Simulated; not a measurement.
# AgSbLi2, PBE: a self-consistent calculation at fixed positions

Program: an electronic-structure code (development build), plane waves with its own PAW datasets. The cell matches entry 1509445 of the Crystallography Open Database, at 1.003 times its volume per atom.

## Input

Lengths are in Å, energies in eV and positions fractional. Keys for the starting density, mixing and convergence are left out.

```yaml
crystal:
  lattice:
    - [0.0, 3.294371, 3.294371]
    - [3.294371, 0.0, 3.294371]
    - [3.294371, 3.294371, 0.0]
  atoms:
    - { symbol: Ag, position: [0.75, 0.75, 0.75] }
    - { symbol: Sb, position: [0.0, 0.0, 0.0] }
    - { symbol: Li, position: [0.25, 0.25, 0.25] }
    - { symbol: Li, position: [0.5, 0.5, 0.5] }
kpoints:
  mp_grid: { grid: [5, 5, 5], shift: [0.0, 0.0, 0.0] }
magnetization:
  spin_polarized: false
scf:
  occupations: { method: fermi_dirac }
  lower_state_search: "off"
hamiltonian:
  pseudopotentials: { kind: paw }
  xc: pbe
basis:
  ecutwfc: 420
```

## Result

- Free energy: -14486.2067 eV per cell, -3621.5517 eV per atom (its zero depends on the PAW datasets)
- Energy extrapolated to zero smearing: -14486.2031 eV per cell
- Valence electrons: 40
- k-points at the start of the run: 10
- Spin: not polarised

Electrons near each atom are the smooth valence density's integral over a sphere (radii in Å: Ag 1.40, Sb 1.40, Li 1.40). The spheres may overlap, only waves up to 11 Å⁻¹ are summed, and the values aren't ionic charges.

| Atom | Electrons |
|---|---|
| Ag 1 | 18.10 |
| Sb 2 | 13.21 |
| Li 3 | 2.70 |
| Li 4 | 2.60 |

Long-wave Fourier components of the smooth valence density, as its integral over the cell times exp(-iG·r), in electrons:

| h k l | d, Å | Re | Im |
|---|---|---|---|
| 1 1 1 | 3.804 | 8.52 | -12.5 |
| 0 0 1 | 3.804 | 8.52 | 12.5 |
| 0 1 0 | 3.804 | 8.52 | 12.5 |
| 1 0 0 | 3.804 | 8.52 | 12.5 |
| 0 1 1 | 3.294 | -3.87 | 0.00 |
| 1 0 1 | 3.294 | -3.87 | 0.00 |
| 1 1 0 | 3.294 | -3.87 | 0.00 |
| 1 2 1 | 2.329 | 20.1 | 0.00 |
| 2 1 1 | 2.329 | 20.1 | 0.00 |
| 0 1 -1 | 2.329 | 20.1 | 0.00 |
| 1 0 -1 | 2.329 | 20.1 | 0.00 |
| 1 1 2 | 2.329 | 20.1 | 0.00 |
| 1 -1 0 | 2.329 | 20.1 | 0.00 |
| 0 1 2 | 1.987 | 4.27 | -6.77 |

This state isn't known to be the ground state.
